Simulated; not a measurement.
# Mn2S2C, HSE06: a self-consistent calculation at fixed positions

Program: an electronic-structure code (development build), plane waves with its own PAW datasets. The cell is a known structure type with other elements put in, at an estimated volume. It was generated, and needn't be a real material.

## Input

Lengths are in Å, energies in eV and positions fractional. Keys for the starting density, mixing and convergence are left out.

```yaml
crystal:
  lattice:
    - [3.21026016, 0.0, 0.0]
    - [-1.60512958, 2.78016924, 0.0]
    - [0.0, 0.0, 8.39342074]
  atoms:
    - { symbol: Mn, position: [0.3333, 0.6667, 0.141], spin: 4.5 }
    - { symbol: Mn, position: [0.6667, 0.3333, 0.859], spin: -4.5 }
    - { symbol: S, position: [0.3333, 0.6667, 0.667] }
    - { symbol: S, position: [0.6667, 0.3333, 0.333] }
    - { symbol: C, position: [0.0, 0.0, 0.0] }
kpoints:
  mp_grid: { grid: [6, 6, 2], shift: [0, 0, 0] }
magnetization:
  spin_polarized: true
scf:
  occupations: { method: fermi_dirac, width: 0.0315 }
hamiltonian:
  pseudopotentials: { kind: paw }
  xc: hse06
basis:
  ecutwfc: 420
```

## Result

- Free energy: -9851.7073 eV per cell, -1970.3415 eV per atom (its zero depends on the PAW datasets)
- Energy extrapolated to zero smearing: -9851.7063 eV per cell
- Valence electrons: 46
- k-points at the start of the run: 26
- Spin: collinear
- Total spin moment of the cell: about -6.1 μB

Electrons near each atom are the smooth valence density's integral over a sphere (radii in Å: Mn 1.40, S 1.32, C 1.06). The spheres may overlap, only waves up to 11 Å⁻¹ are summed, and the values aren't ionic charges. The spin moments are the program's own, from other spheres that don't overlap.

| Atom | Electrons | Spin moment, μB |
|---|---|---|
| Mn 1 | 14.46 | -3.49 |
| Mn 2 | 14.46 | -3.49 |
| S 3 | 5.21 | 0.35 |
| S 4 | 5.21 | 0.35 |
| C 5 | 3.70 | 0.53 |

Long-wave Fourier components of the smooth valence density, as its integral over the cell times exp(-iG·r), in electrons:

| h k l | d, Å | Re | Im |
|---|---|---|---|
| 0 0 1 | 8.393 | 16.2 | 0.00 |
| 0 0 2 | 4.197 | -5.75 | 0.00 |
| 0 0 3 | 2.798 | -10.7 | 0.00 |
| 0 1 0 | 2.780 | -9.89 | 0.00 |
| 1 0 0 | 2.780 | -9.89 | 0.00 |
| 1 -1 0 | 2.780 | -9.90 | 0.00 |
| 0 1 1 | 2.639 | 6.69 | 0.00 |
| 0 1 -1 | 2.639 | -12.7 | 0.00 |
| 1 0 1 | 2.639 | -12.7 | 0.00 |
| 1 0 -1 | 2.639 | 6.69 | 0.00 |
| 1 -1 1 | 2.639 | 6.68 | 0.00 |
| 1 -1 -1 | 2.639 | -12.7 | 0.00 |
| 0 1 2 | 2.318 | 20.6 | 0.00 |
| 0 1 -2 | 2.318 | -12.5 | 0.00 |

This state isn't known to be the ground state.
